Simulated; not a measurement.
# Co5I10Ti2S4Na2, r2SCAN: a self-consistent calculation at fixed positions

Program: an electronic-structure code (development build), plane waves with its own PAW datasets. The cell is a stack of two films. It was generated, and needn't be a real material.

## Input

Lengths are in Å, energies in eV and positions fractional. Keys for the starting density, mixing and convergence are left out.

```yaml
crystal:
  lattice:
    - [3.861557, 0.019436, 0.030084]
    - [-0.033655, -6.432934, 0.039237]
    - [0.192673, -0.145117, 24.516397]
  atoms:
    - { symbol: Co, position: [0.960726, 0.81195, 0.074382] }
    - { symbol: Co, position: [0.46171, 0.803072, 0.225733] }
    - { symbol: Co, position: [0.967372, 0.804959, 0.372643] }
    - { symbol: Co, position: [0.466446, 0.802438, 0.52513] }
    - { symbol: Co, position: [0.977735, 0.806382, 0.674503] }
    - { symbol: I, position: [0.467124, 0.056889, 0.124044] }
    - { symbol: I, position: [0.958794, 0.056679, 0.273698] }
    - { symbol: I, position: [0.466421, 0.058513, 0.424979] }
    - { symbol: I, position: [0.968115, 0.049067, 0.575613] }
    - { symbol: I, position: [0.467689, 0.051474, 0.723516] }
    - { symbol: I, position: [0.472224, 0.546212, 0.024785] }
    - { symbol: I, position: [0.960237, 0.559064, 0.173687] }
    - { symbol: I, position: [0.48045, 0.551284, 0.323459] }
    - { symbol: I, position: [0.970908, 0.559309, 0.473661] }
    - { symbol: I, position: [0.468324, 0.555886, 0.624205] }
    - { symbol: Ti, position: [0.111674, 0.332005, 0.776926] }
    - { symbol: Ti, position: [0.619265, 0.330263, 0.894875] }
    - { symbol: S, position: [0.627642, 0.568517, 0.816472] }
    - { symbol: S, position: [0.101768, 0.569329, 0.937966] }
    - { symbol: S, position: [0.115046, 0.092452, 0.857387] }
    - { symbol: S, position: [0.616995, 0.099982, 0.977562] }
    - { symbol: Na, position: [0.108885, 0.837869, 0.775349] }
    - { symbol: Na, position: [0.622785, 0.837259, 0.896483] }
kpoints:
  mp_grid: { grid: [5, 3, 1], shift: [0.0, 0.0, 0.5] }
magnetization:
  spin_polarized: false
scf:
  occupations: { method: fermi_dirac }
  lower_state_search: "off"
hamiltonian:
  pseudopotentials: { kind: paw }
  xc: r2scan
basis:
  ecutwfc: 500
```

## Result

- Free energy: -112547.9478 eV per cell, -4893.3890 eV per atom (its zero depends on the PAW datasets)
- Energy extrapolated to zero smearing: -112547.4793 eV per cell
- Valence electrons: 321
- k-points at the start of the run: 8
- Spin: not polarised

Electrons near each atom are the smooth valence density's integral over a sphere (radii in Å: Co 1.39, I 1.40, Ti 1.40, S 1.32, Na 1.40). The spheres may overlap, only waves up to 11 Å⁻¹ are summed, and the values aren't ionic charges.

| Atom | Electrons |
|---|---|
| Co 1 | 16.03 |
| Co 2 | 16.10 |
| Co 3 | 16.07 |
| Co 4 | 16.12 |
| Co 5 | 16.23 |
| I 6 | 15.06 |
| I 7 | 15.05 |
| I 8 | 15.05 |
| I 9 | 15.07 |
| I 10 | 15.29 |
| I 11 | 15.00 |
| I 12 | 15.04 |
| I 13 | 15.05 |
| I 14 | 15.06 |
| I 15 | 15.06 |
| Ti 16 | 10.66 |
| Ti 17 | 10.66 |
| S 18 | 5.40 |
| S 19 | 5.29 |
| S 20 | 5.41 |
| S 21 | 5.14 |
| Na 22 | 8.81 |
| Na 23 | 8.47 |

Long-wave Fourier components of the smooth valence density, as its integral over the cell times exp(-iG·r), in electrons:

| h k l | d, Å | Re | Im |
|---|---|---|---|
| 0 0 1 | 24.513 | -16.1 | -7.81 |
| 0 0 2 | 12.256 | -9.57 | -12.2 |
| 0 0 3 | 8.171 | -0.87 | -7.72 |
| 0 1 0 | 6.432 | 24.6 | 68.0 |
| 0 1 1 | 6.240 | 6.72 | -17.3 |
| 0 1 -1 | 6.203 | -37.0 | -18.9 |
| 0 0 4 | 6.128 | -2.48 | -2.49 |
| 0 1 2 | 5.724 | 5.36 | -4.51 |
| 0 1 -2 | 5.667 | -37.7 | 15.4 |
| 0 1 3 | 5.084 | -1.35 | -1.83 |
| 0 1 -3 | 5.025 | -7.00 | 23.4 |
| 0 0 5 | 4.903 | -11.3 | -2.00 |
| 0 1 4 | 4.464 | -0.26 | 1.27 |
| 0 1 -4 | 4.410 | -0.30 | -0.36 |

This state isn't known to be the ground state.
